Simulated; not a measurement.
# Cu2O6C2H4, PBE: a self-consistent calculation at fixed positions

Program: an electronic-structure code (development build), plane waves with its own PAW datasets. The cell is strained, with displaced atoms. It was generated, and needn't be a real material.

## Input

Lengths are in Å, energies in eV and positions fractional. Keys for the starting density, mixing and convergence are left out.

```yaml
crystal:
  lattice:
    - [3.300511, 0.002788, -0.00166]
    - [0.005084, 6.019516, -6.4e-05]
    - [-1.505634, -0.001346, 7.184155]
  atoms:
    - { symbol: Cu, position: [0.486411, 0.490274, 0.500802] }
    - { symbol: Cu, position: [0.546215, 0.980503, 0.49788] }
    - { symbol: O, position: [0.128363, 0.73866, 0.432835] }
    - { symbol: O, position: [0.896745, 0.25187, 0.564011] }
    - { symbol: O, position: [0.418769, 0.437999, 0.218085] }
    - { symbol: O, position: [0.551587, 0.942297, 0.764634] }
    - { symbol: O, position: [0.574899, 0.561057, 0.791002] }
    - { symbol: O, position: [0.436777, 0.050963, 0.235321] }
    - { symbol: C, position: [0.405558, 0.239288, 0.138818] }
    - { symbol: C, position: [0.563049, 0.758996, 0.852821] }
    - { symbol: H, position: [0.38825, 0.266702, 0.013263] }
    - { symbol: H, position: [0.594623, 0.741581, 0.989639] }
    - { symbol: H, position: [0.055744, 0.766781, 0.327053] }
    - { symbol: H, position: [0.950261, 0.25332, 0.68] }
kpoints:
  mp_grid: { grid: [6, 3, 3], shift: [0.0, 0.0, 0.0] }
magnetization:
  spin_polarized: false
scf:
  occupations: { method: fermi_dirac }
  lower_state_search: "off"
hamiltonian:
  pseudopotentials: { kind: paw }
  xc: pbe
basis:
  ecutwfc: 420
```

## Result

- Free energy: -17212.6173 eV per cell, -1229.4727 eV per atom (its zero depends on the PAW datasets)
- Energy extrapolated to zero smearing: -17212.4979 eV per cell
- Valence electrons: 86
- k-points at the start of the run: 28
- Spin: not polarised

Electrons near each atom are the smooth valence density's integral over a sphere (radii in Å: Cu 1.40, O 0.95, C 1.06, H 0.66). The spheres may overlap, only waves up to 11 Å⁻¹ are summed, and the values aren't ionic charges.

| Atom | Electrons |
|---|---|
| Cu 1 | 18.72 |
| Cu 2 | 18.84 |
| O 3 | 6.02 |
| O 4 | 5.95 |
| O 5 | 5.82 |
| O 6 | 5.92 |
| O 7 | 5.89 |
| O 8 | 5.85 |
| C 9 | 5.20 |
| C 10 | 5.53 |
| H 11 | 1.10 |
| H 12 | 1.00 |
| H 13 | 1.69 |
| H 14 | 1.49 |

Long-wave Fourier components of the smooth valence density, as its integral over the cell times exp(-iG·r), in electrons:

| h k l | d, Å | Re | Im |
|---|---|---|---|
| 0 0 1 | 7.183 | -37.3 | -0.23 |
| 0 1 0 | 6.019 | -0.07 | 1.26 |
| 0 1 -1 | 4.614 | 5.81 | -0.69 |
| 0 1 1 | 4.614 | -7.30 | -1.24 |
| 0 0 2 | 3.592 | 19.1 | 0.83 |
| 1 0 0 | 3.230 | -43.0 | 1.47 |
| 1 0 -1 | 3.202 | 27.8 | -2.64 |
| 0 1 -2 | 3.084 | 12.7 | 0.61 |
| 0 1 2 | 3.084 | -15.5 | 0.44 |
| 0 2 0 | 3.010 | 26.4 | 5.22 |
| 1 1 0 | 2.848 | -0.01 | 3.50 |
| 1 -1 0 | 2.844 | -0.61 | 6.87 |
| 1 1 -1 | 2.829 | -19.1 | -4.76 |
| 1 -1 -1 | 2.825 | 18.2 | -6.63 |

This state isn't known to be the ground state.
